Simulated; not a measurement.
# Rh4Sb11, PBE: a self-consistent calculation at fixed positions

Program: an electronic-structure code (development build), plane waves with its own PAW datasets. The cell is a crystal's, with a point defect. It was generated, and needn't be a real material.

## Input

Lengths are in Å, energies in eV and positions fractional. Keys for the starting density, mixing and convergence are left out.

```yaml
crystal:
  lattice:
    - [-4.714777, 4.661742, 4.707226]
    - [4.679675, -4.678888, 4.689271]
    - [4.661811, 4.625922, -4.724373]
  atoms:
    - { symbol: Rh, position: [0.498254, 0.495173, 0.499788] }
    - { symbol: Rh, position: [0.997357, 0.998775, 0.499001] }
    - { symbol: Rh, position: [0.504037, 0.003209, 0.999568] }
    - { symbol: Rh, position: [0.998798, 0.505623, 0.003796] }
    - { symbol: Sb, position: [0.498106, 0.151608, 0.344861] }
    - { symbol: Sb, position: [0.80872, 0.155768, 0.656935] }
    - { symbol: Sb, position: [0.50586, 0.851804, 0.654604] }
    - { symbol: Sb, position: [0.187326, 0.853785, 0.345726] }
    - { symbol: Sb, position: [0.33778, 0.493047, 0.152461] }
    - { symbol: Sb, position: [0.649603, 0.81274, 0.149087] }
    - { symbol: Sb, position: [0.659577, 0.514162, 0.850218] }
    - { symbol: Sb, position: [0.334456, 0.190895, 0.844806] }
    - { symbol: Sb, position: [0.153126, 0.345178, 0.492384] }
    - { symbol: Sb, position: [0.149268, 0.661634, 0.804499] }
    - { symbol: Sb, position: [0.845398, 0.340797, 0.181688] }
kpoints:
  mp_grid: { grid: [3, 3, 3], shift: [0.5, 0.0, 0.0] }
magnetization:
  spin_polarized: false
scf:
  occupations: { method: fermi_dirac }
  lower_state_search: "off"
hamiltonian:
  pseudopotentials: { kind: paw }
  xc: pbe
basis:
  ecutwfc: 420
```

## Result

- Free energy: -96944.1157 eV per cell, -6462.9410 eV per atom (its zero depends on the PAW datasets)
- Energy extrapolated to zero smearing: -96944.0253 eV per cell
- Valence electrons: 233
- k-points at the start of the run: 14
- Spin: not polarised

Electrons near each atom are the smooth valence density's integral over a sphere (radii in Å: Rh 1.40, Sb 1.40). The spheres may overlap, only waves up to 11 Å⁻¹ are summed, and the values aren't ionic charges.

| Atom | Electrons |
|---|---|
| Rh 1 | 16.33 |
| Rh 2 | 16.32 |
| Rh 3 | 16.45 |
| Rh 4 | 16.44 |
| Sb 5 | 13.14 |
| Sb 6 | 13.13 |
| Sb 7 | 13.12 |
| Sb 8 | 13.14 |
| Sb 9 | 13.12 |
| Sb 10 | 13.14 |
| Sb 11 | 13.14 |
| Sb 12 | 13.13 |
| Sb 13 | 13.07 |
| Sb 14 | 13.00 |
| Sb 15 | 13.07 |

Long-wave Fourier components of the smooth valence density, as its integral over the cell times exp(-iG·r), in electrons:

| h k l | d, Å | Re | Im |
|---|---|---|---|
| 1 0 -1 | 6.649 | -7.36 | 11.9 |
| 1 -1 0 | 6.624 | -20.2 | 11.7 |
| 0 1 -1 | 6.618 | -22.3 | 11.0 |
| 0 1 0 | 6.600 | -7.05 | -11.0 |
| 1 0 0 | 6.593 | -22.2 | -10.3 |
| 0 0 1 | 6.549 | -2.28 | -0.38 |
| 1 1 -1 | 4.698 | -56.1 | -1.18 |
| 1 -1 -1 | 4.670 | -39.0 | -10.6 |
| 1 -1 1 | 4.644 | -38.0 | -9.66 |
| 2 0 -1 | 3.837 | -18.9 | 10.4 |
| 2 -1 -1 | 3.835 | -4.80 | -3.11 |
| 1 1 -2 | 3.832 | -4.79 | 0.73 |
| 0 2 -1 | 3.827 | -20.9 | -10.0 |
| 1 -2 0 | 3.821 | -6.97 | -1.29 |

This state isn't known to be the ground state.
